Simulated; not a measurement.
# Cu3Sn3Au3, a composed functional: a self-consistent calculation at fixed positions

Program: an electronic-structure code (development build), plane waves with its own PAW datasets. The cell is a known structure type with other elements put in, then strained and with its atoms displaced. It was generated, and needn't be a real material.

## Input

Lengths are in Å, energies in eV and positions fractional. Keys for the starting density, mixing and convergence are left out.

```yaml
crystal:
  lattice:
    - [2.357058, 4.024663, -0.181307]
    - [-2.209144, 3.939265, -0.071519]
    - [-0.249109, -0.331202, 10.194507]
  atoms:
    - { symbol: Cu, position: [0.335495, 0.332589, 0.184129] }
    - { symbol: Cu, position: [0.333807, 0.324298, 0.817548] }
    - { symbol: Sn, position: [0.329177, 0.336642, 0.500399] }
    - { symbol: Au, position: [0.999612, 0.008747, 0.332791] }
    - { symbol: Au, position: [0.011132, 0.991274, 0.668438] }
    - { symbol: Au, position: [0.0015, 0.998854, 0.997729] }
    - { symbol: Cu, position: [0.668948, 0.660325, 0.504518] }
    - { symbol: Sn, position: [0.665872, 0.673878, 0.145416] }
    - { symbol: Sn, position: [0.664641, 0.659846, 0.850498] }
kpoints:
  mp_grid: { grid: [3, 4, 1], shift: [0, 0, 0] }
magnetization:
  spin_polarized: false
scf:
  occupations: { method: fermi_dirac }
hamiltonian:
  pseudopotentials: { kind: paw }
  xc: { exchange: pbe, correlation: pbe, exx: { coeff: 0.092 } }
basis:
  ecutwfc: 420
```

## Result

The hybrid ran on the mesh above. Its free energy and density were then corrected to a 5×5×2 mesh, by adding the change that a PBE run showed between the two meshes.

- Free energy: -77397.2430 eV per cell, -8599.6937 eV per atom (its zero depends on the PAW datasets)
- Valence electrons: 156
- k-points at the start of the run: 7
- Spin: not polarised

Electrons near each atom are the smooth valence density's integral over a sphere (radii in Å: Cu 1.40, Sn 1.40, Au 1.40). The spheres may overlap, only waves up to 11 Å⁻¹ are summed, and the values aren't ionic charges.

| Atom | Electrons |
|---|---|
| Cu 1 | 18.30 |
| Cu 2 | 18.32 |
| Sn 3 | 12.20 |
| Au 4 | 17.70 |
| Au 5 | 17.71 |
| Au 6 | 17.76 |
| Cu 7 | 18.31 |
| Sn 8 | 12.20 |
| Sn 9 | 12.22 |

Long-wave Fourier components of the smooth valence density, as its integral over the cell times exp(-iG·r), in electrons:

| h k l | d, Å | Re | Im |
|---|---|---|---|
| 0 0 1 | 10.171 | -0.57 | 1.01 |
| 0 0 2 | 5.085 | -1.27 | -0.37 |
| 1 0 0 | 4.016 | 3.79 | -6.45 |
| 1 1 0 | 3.974 | 3.54 | 3.72 |
| 0 1 0 | 3.897 | 3.73 | -6.02 |
| 1 0 -1 | 3.832 | -0.34 | -6.28 |
| 1 1 -1 | 3.783 | -0.75 | 7.26 |
| 0 1 1 | 3.650 | 0.62 | -6.60 |
| 1 0 1 | 3.646 | 0.52 | -6.41 |
| 0 1 -1 | 3.628 | 2.93 | -6.70 |
| 1 1 1 | 3.625 | 1.14 | 7.11 |
| 0 0 3 | 3.390 | -31.3 | 1.44 |
| 1 0 -2 | 3.270 | 0.58 | 18.2 |
| 1 1 -2 | 3.231 | 0.79 | -19.3 |

This state isn't known to be the ground state.
